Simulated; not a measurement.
# Ba8Zn3As5, a composed functional: a self-consistent calculation at fixed positions

Program: an electronic-structure code (development build), plane waves with its own PAW datasets. The system is an isolated atom, molecule or cluster in a periodic box.

## Input

Lengths are in Å, energies in eV and positions fractional. Keys for the starting density, mixing and convergence are left out.

```yaml
crystal:
  lattice:
    - [14.793041, 0.0, 0.0]
    - [0.0, 15.808087, 0.0]
    - [0.0, 0.0, 16.160872]
  atoms:
    - { symbol: Ba, position: [0.551126438, 0.540371229, 0.526582601] }
    - { symbol: Zn, position: [0.496374697, 0.342531663, 0.542706127] }
    - { symbol: Zn, position: [0.425501113, 0.446206684, 0.396927391] }
    - { symbol: Ba, position: [0.449266411, 0.774335233, 0.455577242] }
    - { symbol: Ba, position: [0.530780621, 0.43218607, 0.220738599] }
    - { symbol: As, position: [0.561104321, 0.354950794, 0.411037582] }
    - { symbol: As, position: [0.458351576, 0.592702015, 0.346078187] }
    - { symbol: Ba, position: [0.241149079, 0.564986132, 0.407381477] }
    - { symbol: Ba, position: [0.595381218, 0.57241472, 0.779261401] }
    - { symbol: As, position: [0.758850921, 0.601718899, 0.47919424] }
    - { symbol: As, position: [0.605770937, 0.394885001, 0.672959105] }
    - { symbol: Ba, position: [0.395982523, 0.363968251, 0.729659298] }
    - { symbol: Ba, position: [0.670956027, 0.225664767, 0.540942863] }
    - { symbol: As, position: [0.487476919, 0.701816721, 0.648620736] }
    - { symbol: Ba, position: [0.372384276, 0.249507678, 0.42279048] }
    - { symbol: Zn, position: [0.351514217, 0.546047232, 0.231354311] }
kpoints:
  mp_grid: { grid: [1, 1, 1], shift: [0.0, 0.0, 0.0] }
magnetization:
  spin_polarized: true
scf:
  occupations: { method: fermi_dirac }
hamiltonian:
  pseudopotentials: { kind: paw }
  xc: { exchange: r2scan, correlation: pbe }
basis:
  ecutwfc: 500
```

## Result

- Free energy: -82003.1803 eV per cell, -5125.1988 eV per atom (its zero depends on the PAW datasets)
- Energy extrapolated to zero smearing: -82003.0351 eV per cell
- Valence electrons: 191
- k-points at the start of the run: 1
- Spin: collinear
- Total spin moment of the cell: about 0.8 μB

Electrons near each atom are the smooth valence density's integral over a sphere (radii in Å: Ba 1.40, Zn 1.40, As 1.40). The spheres may overlap, only waves up to 11 Å⁻¹ are summed, and the values aren't ionic charges. The spin moments are the program's own, from other spheres that don't overlap.

| Atom | Electrons | Spin moment, μB |
|---|---|---|
| Ba 1 | 7.38 | -0.01 |
| Zn 2 | 11.29 | 0.00 |
| Zn 3 | 11.28 | -0.01 |
| Ba 4 | 7.31 | -0.05 |
| Ba 5 | 7.34 | -0.04 |
| As 6 | 14.18 | 0.00 |
| As 7 | 14.12 | 0.00 |
| Ba 8 | 7.32 | -0.07 |
| Ba 9 | 7.32 | -0.03 |
| As 10 | 13.66 | 1.34 |
| As 11 | 13.94 | 0.01 |
| Ba 12 | 7.31 | -0.02 |
| Ba 13 | 7.32 | 0.01 |
| As 14 | 13.83 | 0.16 |
| Ba 15 | 7.37 | 0.00 |
| Zn 16 | 11.03 | -0.01 |

Long-wave Fourier components of the smooth valence density, as its integral over the cell times exp(-iG·r), in electrons:

| h k l | d, Å | Re | Im |
|---|---|---|---|
| 0 0 1 | 16.161 | -113 | -11.4 |
| 0 1 0 | 15.808 | -117 | -9.71 |
| 1 0 0 | 14.793 | -136 | 2.89 |
| 0 1 1 | 11.301 | 61.9 | 24.9 |
| 0 1 -1 | 11.301 | 55.8 | -7.31 |
| 1 0 1 | 10.912 | 48.8 | -6.81 |
| 1 0 -1 | 10.912 | 103 | -13.3 |
| 1 1 0 | 10.801 | 87.6 | 12.8 |
| 1 -1 0 | 10.801 | 74.4 | -14.6 |
| 1 1 1 | 8.980 | -15.7 | -17.2 |
| 1 1 -1 | 8.980 | -64.1 | 5.23 |
| 1 -1 1 | 8.980 | -15.4 | 14.3 |
| 1 -1 -1 | 8.980 | -50.8 | 24.9 |
| 0 0 2 | 8.080 | 11.2 | 16.2 |

This state isn't known to be the ground state.
